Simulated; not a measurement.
# TeTi2Br6, a composed functional: a self-consistent calculation at fixed positions

Program: an electronic-structure code (development build), plane waves with its own PAW datasets. The cell is a known structure type with other elements put in, at an estimated volume. It was generated, and needn't be a real material.

## Input

Lengths are in Å, energies in eV and positions fractional. Keys for the starting density, mixing and convergence are left out.

```yaml
crystal:
  lattice:
    - [0.0, 4.968062, 4.968062]
    - [4.968062, 0.0, 4.968062]
    - [4.968062, 4.968062, 0.0]
  atoms:
    - { symbol: Te, position: [0.0, 0.0, 0.0] }
    - { symbol: Ti, position: [0.25, 0.25, 0.25] }
    - { symbol: Ti, position: [0.75, 0.75, 0.75] }
    - { symbol: Br, position: [0.755, 0.245, 0.245] }
    - { symbol: Br, position: [0.245, 0.755, 0.245] }
    - { symbol: Br, position: [0.245, 0.755, 0.755] }
    - { symbol: Br, position: [0.755, 0.245, 0.755] }
    - { symbol: Br, position: [0.245, 0.245, 0.755] }
    - { symbol: Br, position: [0.755, 0.755, 0.245] }
kpoints:
  mp_grid: { grid: [2, 2, 2], shift: [0, 0, 0] }
magnetization:
  spin_polarized: false
scf:
  occupations: { method: gaussian, width: 0.0826 }
hamiltonian:
  pseudopotentials: { kind: paw }
  xc:
    exchange: pbe
    correlation: pbe
    exx: { coeff: 0.374, omega: 0.253 }
basis:
  ecutwfc: 420
```

## Result

The hybrid ran on the mesh above. Its free energy and density were then corrected to a 3×3×3 mesh, by adding the change that a PBE run showed between the two meshes.

- Free energy: -28690.9271 eV per cell, -3187.8808 eV per atom (its zero depends on the PAW datasets)
- Valence electrons: 82
- k-points at the start of the run: 3
- Spin: not polarised

Electrons near each atom are the smooth valence density's integral over a sphere (radii in Å: Te 1.40, Ti 1.40, Br 1.40). The spheres may overlap, only waves up to 11 Å⁻¹ are summed, and the values aren't ionic charges.

| Atom | Electrons |
|---|---|
| Te 1 | 14.47 |
| Ti 2 | 10.30 |
| Ti 3 | 10.30 |
| Br 4 | 6.21 |
| Br 5 | 6.21 |
| Br 6 | 6.21 |
| Br 7 | 6.21 |
| Br 8 | 6.21 |
| Br 9 | 6.21 |

Long-wave Fourier components of the smooth valence density, as its integral over the cell times exp(-iG·r), in electrons:

| h k l | d, Å | Re | Im |
|---|---|---|---|
| 0 0 1 | 5.737 | 14.3 | 0.00 |
| 0 1 0 | 5.737 | 14.3 | 0.00 |
| 1 0 0 | 5.737 | 14.3 | 0.00 |
| 1 1 1 | 5.737 | 14.3 | 0.00 |
| 0 1 1 | 4.968 | 3.64 | 0.00 |
| 1 0 1 | 4.968 | 3.64 | 0.00 |
| 1 1 0 | 4.968 | 3.64 | 0.00 |
| 0 1 -1 | 3.513 | 19.1 | 0.00 |
| 1 0 -1 | 3.513 | 19.1 | 0.00 |
| 1 1 2 | 3.513 | 19.1 | 0.00 |
| 1 2 1 | 3.513 | 19.1 | 0.00 |
| 1 -1 0 | 3.513 | 19.1 | 0.00 |
| 2 1 1 | 3.513 | 19.1 | 0.00 |
| 0 1 2 | 2.996 | 9.03 | 0.00 |

This state isn't known to be the ground state.
